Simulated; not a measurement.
# Sr2K2Te2, a composed functional: a self-consistent calculation at fixed positions

Program: an electronic-structure code (development build), plane waves with its own PAW datasets. The cell is a known structure type with other elements put in, at an estimated volume. It was generated, and needn't be a real material.

## Input

Lengths are in Å, energies in eV and positions fractional. Keys for the starting density, mixing and convergence are left out.

```yaml
crystal:
  lattice:
    - [5.041462, 0.0, 0.0]
    - [0.0, 5.041462, 0.0]
    - [0.0, 0.0, 8.081742]
  atoms:
    - { symbol: Sr, position: [0.75, 0.25, 0.0] }
    - { symbol: Sr, position: [0.25, 0.75, 0.0] }
    - { symbol: K, position: [0.25, 0.25, 0.6453] }
    - { symbol: K, position: [0.75, 0.75, 0.3547] }
    - { symbol: Te, position: [0.25, 0.25, 0.1996] }
    - { symbol: Te, position: [0.75, 0.75, 0.8004] }
kpoints:
  mp_grid: { grid: [4, 4, 3], shift: [0.0, 0.0, 0.0] }
magnetization:
  spin_polarized: false
scf:
  occupations: { method: fermi_dirac }
  lower_state_search: "off"
hamiltonian:
  pseudopotentials: { kind: paw }
  xc: { exchange: { rpbe: 0.63, slater: 0.37 }, correlation: lda }
basis:
  ecutwfc: 420
```

## Result

- Free energy: -24089.4943 eV per cell, -4014.9157 eV per atom (its zero depends on the PAW datasets)
- Energy extrapolated to zero smearing: -24089.4087 eV per cell
- Valence electrons: 70
- k-points at the start of the run: 12
- Spin: not polarised

Electrons near each atom are the smooth valence density's integral over a sphere (radii in Å: Sr 1.40, K 1.40, Te 1.40). The spheres may overlap, only waves up to 11 Å⁻¹ are summed, and the values aren't ionic charges.

| Atom | Electrons |
|---|---|
| Sr 1 | 8.30 |
| Sr 2 | 8.30 |
| K 3 | 7.86 |
| K 4 | 7.86 |
| Te 5 | 14.36 |
| Te 6 | 14.36 |

Long-wave Fourier components of the smooth valence density, as its integral over the cell times exp(-iG·r), in electrons:

| h k l | d, Å | Re | Im |
|---|---|---|---|
| 0 0 1 | 8.082 | 17.0 | 0.00 |
| 0 1 1 | 4.277 | -12.9 | 0.00 |
| 0 1 -1 | 4.277 | 12.9 | 0.00 |
| 1 0 1 | 4.277 | -12.9 | 0.00 |
| 1 0 -1 | 4.277 | 12.9 | 0.00 |
| 0 0 2 | 4.041 | -9.74 | 0.00 |
| 1 1 0 | 3.565 | -22.3 | 0.00 |
| 1 -1 0 | 3.565 | 22.3 | 0.00 |
| 1 1 1 | 3.262 | 10.6 | 0.00 |
| 1 1 -1 | 3.262 | 10.6 | 0.00 |
| 1 -1 1 | 3.262 | -10.6 | 0.00 |
| 1 -1 -1 | 3.262 | -10.6 | 0.00 |
| 0 1 2 | 3.153 | -21.8 | 0.00 |
| 0 1 -2 | 3.153 | 21.8 | 0.00 |

This state isn't known to be the ground state.
